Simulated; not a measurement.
# Sr3V2O8, PBEsol: a self-consistent calculation at fixed positions

Program: an electronic-structure code (development build), plane waves with its own PAW datasets. The cell matches entry 9017488 of the Crystallography Open Database, at 1.000 times its volume per atom.

## Input

Lengths are in Å, energies in eV and positions fractional. Keys for the starting density, mixing and convergence are left out.

```yaml
crystal:
  lattice:
    - [2.8107, 1.62276, 6.6999]
    - [-2.8107, 1.62276, 6.6999]
    - [0.0, -3.24552, 6.6999]
  atoms:
    - { symbol: Sr, position: [0.0, 0.0, 0.0] }
    - { symbol: Sr, position: [0.7975, 0.7975, 0.7975] }
    - { symbol: Sr, position: [0.2025, 0.2025, 0.2025] }
    - { symbol: V, position: [0.5945, 0.5945, 0.5945] }
    - { symbol: V, position: [0.4055, 0.4055, 0.4055] }
    - { symbol: O, position: [0.6749, 0.6749, 0.6749] }
    - { symbol: O, position: [0.3251, 0.3251, 0.3251] }
    - { symbol: O, position: [0.7274, 0.2451, 0.7274] }
    - { symbol: O, position: [0.7274, 0.7274, 0.2451] }
    - { symbol: O, position: [0.2451, 0.7274, 0.7274] }
    - { symbol: O, position: [0.2726, 0.7549, 0.2726] }
    - { symbol: O, position: [0.7549, 0.2726, 0.2726] }
    - { symbol: O, position: [0.2726, 0.2726, 0.7549] }
kpoints:
  mp_grid: { grid: [4, 4, 4], shift: [0.0, 0.0, 0.0] }
magnetization:
  spin_polarized: false
scf:
  occupations: { method: gaussian, width: 0.1724 }
hamiltonian:
  pseudopotentials: { kind: paw }
  xc: pbesol
basis:
  ecutwfc: 420
```

## Result

- Free energy: -20750.8795 eV per cell, -1596.2215 eV per atom (its zero depends on the PAW datasets)
- Energy extrapolated to zero smearing: -20750.8795 eV per cell
- Valence electrons: 104
- k-points at the start of the run: 13
- Spin: not polarised

Electrons near each atom are the smooth valence density's integral over a sphere (radii in Å: Sr 1.40, V 1.40, O 0.95). The spheres may overlap, only waves up to 11 Å⁻¹ are summed, and the values aren't ionic charges.

| Atom | Electrons |
|---|---|
| Sr 1 | 8.00 |
| Sr 2 | 8.02 |
| Sr 3 | 8.02 |
| V 4 | 15.87 |
| V 5 | 15.87 |
| O 6 | 5.78 |
| O 7 | 5.78 |
| O 8 | 5.75 |
| O 9 | 5.75 |
| O 10 | 5.75 |
| O 11 | 5.75 |
| O 12 | 5.75 |
| O 13 | 5.75 |

Long-wave Fourier components of the smooth valence density, as its integral over the cell times exp(-iG·r), in electrons:

| h k l | d, Å | Re | Im |
|---|---|---|---|
| 1 1 1 | 6.700 | 0.92 | 0.00 |
| 0 0 1 | 4.731 | -14.0 | 0.00 |
| 0 1 0 | 4.731 | -14.0 | 0.00 |
| 1 0 0 | 4.731 | -14.0 | 0.00 |
| 1 0 1 | 4.381 | 7.83 | 0.00 |
| 1 1 0 | 4.381 | 7.83 | 0.00 |
| 0 1 1 | 4.381 | 7.83 | 0.00 |
| 1 1 2 | 3.497 | -15.0 | 0.00 |
| 1 2 1 | 3.497 | -15.0 | 0.00 |
| 2 1 1 | 3.497 | -15.0 | 0.00 |
| 2 2 2 | 3.350 | -22.8 | 0.00 |
| 1 2 2 | 3.100 | 20.9 | 0.00 |
| 2 1 2 | 3.100 | 20.9 | 0.00 |
| 2 2 1 | 3.100 | 20.9 | 0.00 |

This state isn't known to be the ground state.
